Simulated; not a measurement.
# MoKRb2F6, HSE06: a self-consistent calculation at fixed positions

Program: an electronic-structure code (development build), plane waves with its own PAW datasets. The cell matches entry 1527539 of the Crystallography Open Database, at 0.981 times its volume per atom.

## Input

Lengths are in Å, energies in eV and positions fractional. Keys for the starting density, mixing and convergence are left out.

```yaml
crystal:
  lattice:
    - [0.0, 4.426333, 4.426333]
    - [4.426333, 0.0, 4.426333]
    - [4.426333, 4.426333, 0.0]
  atoms:
    - { symbol: Mo, position: [0.0, 0.0, 0.0] }
    - { symbol: K, position: [0.5, 0.5, 0.5] }
    - { symbol: Rb, position: [0.25, 0.25, 0.25] }
    - { symbol: Rb, position: [0.75, 0.75, 0.75] }
    - { symbol: F, position: [0.773, 0.227, 0.227] }
    - { symbol: F, position: [0.227, 0.773, 0.227] }
    - { symbol: F, position: [0.227, 0.773, 0.773] }
    - { symbol: F, position: [0.773, 0.227, 0.773] }
    - { symbol: F, position: [0.227, 0.227, 0.773] }
    - { symbol: F, position: [0.773, 0.773, 0.227] }
kpoints:
  mp_grid: { grid: [2, 2, 2], shift: [0, 0, 0] }
magnetization:
  spin_polarized: false
scf:
  occupations: { method: fermi_dirac, width: 0.0107 }
hamiltonian:
  pseudopotentials: { kind: paw }
  xc: hse06
basis:
  ecutwfc: 420
```

## Result

The hybrid ran on the mesh above. Its free energy and density were then corrected to a 4×4×4 mesh, by adding the change that a PBE run showed between the two meshes.

- Free energy: -17892.2017 eV per cell, -1789.2202 eV per atom (its zero depends on the PAW datasets)
- Valence electrons: 83
- k-points at the start of the run: 3
- Spin: not polarised

Electrons near each atom are the smooth valence density's integral over a sphere (radii in Å: Mo 1.40, K 1.40, Rb 1.40, F 0.96). The spheres may overlap, only waves up to 11 Å⁻¹ are summed, and the values aren't ionic charges.

| Atom | Electrons |
|---|---|
| Mo 1 | 13.04 |
| K 2 | 8.00 |
| Rb 3 | 7.45 |
| Rb 4 | 7.45 |
| F 5 | 6.77 |
| F 6 | 6.77 |
| F 7 | 6.77 |
| F 8 | 6.77 |
| F 9 | 6.77 |
| F 10 | 6.77 |

Long-wave Fourier components of the smooth valence density, as its integral over the cell times exp(-iG·r), in electrons:

| h k l | d, Å | Re | Im |
|---|---|---|---|
| 0 0 1 | 5.111 | 9.49 | 0.00 |
| 0 1 0 | 5.111 | 9.49 | 0.00 |
| 1 0 0 | 5.111 | 9.49 | 0.00 |
| 1 1 1 | 5.111 | 9.49 | 0.00 |
| 0 1 1 | 4.426 | 18.1 | 0.00 |
| 1 0 1 | 4.426 | 18.1 | 0.00 |
| 1 1 0 | 4.426 | 18.1 | 0.00 |
| 0 1 -1 | 3.130 | 11.6 | 0.00 |
| 1 0 -1 | 3.130 | 11.6 | 0.00 |
| 1 1 2 | 3.130 | 11.6 | 0.00 |
| 1 2 1 | 3.130 | 11.6 | 0.00 |
| 1 -1 0 | 3.130 | 11.6 | 0.00 |
| 2 1 1 | 3.130 | 11.6 | 0.00 |
| 0 1 2 | 2.669 | 0.85 | 0.00 |

This state isn't known to be the ground state.
